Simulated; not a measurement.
# Ag2F8Au2Se, a composed functional: a self-consistent calculation at fixed positions

Program: an electronic-structure code (development build), plane waves with its own PAW datasets. The cell is a crystal's, with a point defect. It was generated, and needn't be a real material.

## Input

Lengths are in Å, energies in eV and positions fractional. Keys for the starting density, mixing and convergence are left out.

```yaml
crystal:
  lattice:
    - [-0.093665, 6.197505, -0.085823]
    - [5.969661, -0.093665, 0.035672]
    - [2.904683, 3.132071, -5.625379]
  atoms:
    - { symbol: Ag, position: [0.250025, 0.247014, 0.498606] }
    - { symbol: Ag, position: [0.764624, 0.749753, 0.490575] }
    - { symbol: F, position: [0.547369, 0.04983, 0.232589] }
    - { symbol: F, position: [0.053922, 0.211302, 0.238484] }
    - { symbol: F, position: [0.213429, 0.708973, 0.245835] }
    - { symbol: F, position: [0.71237, 0.540284, 0.238877] }
    - { symbol: F, position: [0.955072, 0.77906, 0.758148] }
    - { symbol: F, position: [0.45693, 0.952496, 0.765697] }
    - { symbol: F, position: [0.292274, 0.450928, 0.75508] }
    - { symbol: F, position: [0.791819, 0.281691, 0.770029] }
    - { symbol: Au, position: [0.497401, 0.000886, 0.010747] }
    - { symbol: Au, position: [0.004831, 0.503944, 0.001168] }
    - { symbol: Se, position: [0.445295, 0.445456, 0.013027] }
kpoints:
  mp_grid: { grid: [4, 4, 3], shift: [0.5, 0.5, 0.5] }
magnetization:
  spin_polarized: false
scf:
  occupations: { method: fermi_dirac }
  lower_state_search: "off"
hamiltonian:
  pseudopotentials: { kind: paw }
  xc: { exchange: { b88: 0.87, slater: 0.13 }, correlation: pbesol }
total_charge: -2
basis:
  ecutwfc: 420
```

## Result

- Free energy: -53390.7575 eV per cell, -4106.9813 eV per atom (its zero depends on the PAW datasets)
- Energy extrapolated to zero smearing: -53390.5924 eV per cell
- Valence electrons: 150
- k-points at the start of the run: 24
- Spin: not polarised

Electrons near each atom are the smooth valence density's integral over a sphere (radii in Å: Ag 1.40, F 0.96, Au 1.40, Se 1.40). The spheres may overlap, only waves up to 11 Å⁻¹ are summed, and the values aren't ionic charges.

| Atom | Electrons |
|---|---|
| Ag 1 | 17.85 |
| Ag 2 | 17.81 |
| F 3 | 6.78 |
| F 4 | 6.71 |
| F 5 | 6.73 |
| F 6 | 6.73 |
| F 7 | 6.70 |
| F 8 | 6.70 |
| F 9 | 6.71 |
| F 10 | 6.73 |
| Au 11 | 18.53 |
| Au 12 | 18.26 |
| Se 13 | 15.01 |

Long-wave Fourier components of the smooth valence density, as its integral over the cell times exp(-iG·r), in electrons:

| h k l | d, Å | Re | Im |
|---|---|---|---|
| 0 0 1 | 5.598 | 16.9 | -3.45 |
| 1 0 1 | 5.485 | -15.0 | -2.46 |
| 1 0 0 | 5.357 | -11.8 | -5.69 |
| 0 1 0 | 5.291 | -13.2 | -4.75 |
| 0 1 1 | 5.242 | -12.8 | -4.75 |
| 1 -1 0 | 4.364 | 1.94 | -1.96 |
| 1 1 1 | 4.233 | -0.41 | 8.09 |
| 1 -1 1 | 3.490 | -43.9 | 0.22 |
| 1 -1 -1 | 3.396 | -42.1 | 2.34 |
| 1 1 2 | 3.395 | -42.4 | 8.04 |
| 1 1 0 | 3.359 | -44.2 | 9.27 |
| 1 0 2 | 3.237 | -11.4 | -0.53 |
| 0 1 -1 | 3.180 | -10.3 | -4.41 |
| 1 0 -1 | 3.158 | -12.1 | -5.15 |

This state isn't known to be the ground state.
